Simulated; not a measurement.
# BiZr, r2SCAN: a self-consistent calculation at fixed positions

Program: an electronic-structure code (development build), plane waves with its own PAW datasets. The cell is a known structure type with other elements put in, then strained and with its atoms displaced. It was generated, and needn't be a real material.

## Input

Lengths are in Å, energies in eV and positions fractional. Keys for the starting density, mixing and convergence are left out.

```yaml
crystal:
  lattice:
    - [-0.051, 3.079573, 2.998767]
    - [3.002792, -0.009717, 2.957484]
    - [3.010124, 3.045622, -0.017049]
  atoms:
    - { symbol: Bi, position: [0.049373, 0.97446, 0.959691] }
    - { symbol: Zr, position: [0.550344, 0.478829, 0.495727] }
kpoints:
  mp_grid: { grid: [5, 5, 5], shift: [0.0, 0.5, 0.5] }
magnetization:
  spin_polarized: false
scf:
  occupations: { method: fermi_dirac }
  lower_state_search: "off"
hamiltonian:
  pseudopotentials: { kind: paw }
  xc: r2scan
basis:
  ecutwfc: 500
```

## Result

- Free energy: -16606.5800 eV per cell, -8303.2900 eV per atom (its zero depends on the PAW datasets)
- Energy extrapolated to zero smearing: -16606.5554 eV per cell
- Valence electrons: 27
- k-points at the start of the run: 63
- Spin: not polarised

Electrons near each atom are the smooth valence density's integral over a sphere (radii in Å: Bi 1.40, Zr 1.40). The spheres may overlap, only waves up to 11 Å⁻¹ are summed, and the values aren't ionic charges.

| Atom | Electrons |
|---|---|
| Bi 1 | 13.12 |
| Zr 2 | 9.88 |

Long-wave Fourier components of the smooth valence density, as its integral over the cell times exp(-iG·r), in electrons:

| h k l | d, Å | Re | Im |
|---|---|---|---|
| 1 0 0 | 3.545 | 2.30 | -0.69 |
| 0 0 1 | 3.493 | 2.08 | 2.15 |
| 0 1 0 | 3.481 | 2.31 | 0.57 |
| 1 1 1 | 3.466 | 2.39 | 2.03 |
| 1 0 1 | 3.067 | 13.8 | -2.18 |
| 0 1 1 | 3.031 | 13.2 | 4.14 |
| 1 1 0 | 2.986 | 13.4 | -2.22 |
| 1 -1 0 | 2.171 | 7.81 | -3.89 |
| 1 0 -1 | 2.148 | 7.57 | -3.85 |
| 2 1 1 | 2.148 | 8.07 | -2.66 |
| 1 1 2 | 2.141 | 8.19 | 1.25 |
| 0 1 -1 | 2.131 | 8.41 | -0.07 |
| 1 2 1 | 2.107 | 8.10 | 1.16 |
| 2 0 1 | 1.858 | 1.18 | 0.21 |

This state isn't known to be the ground state.
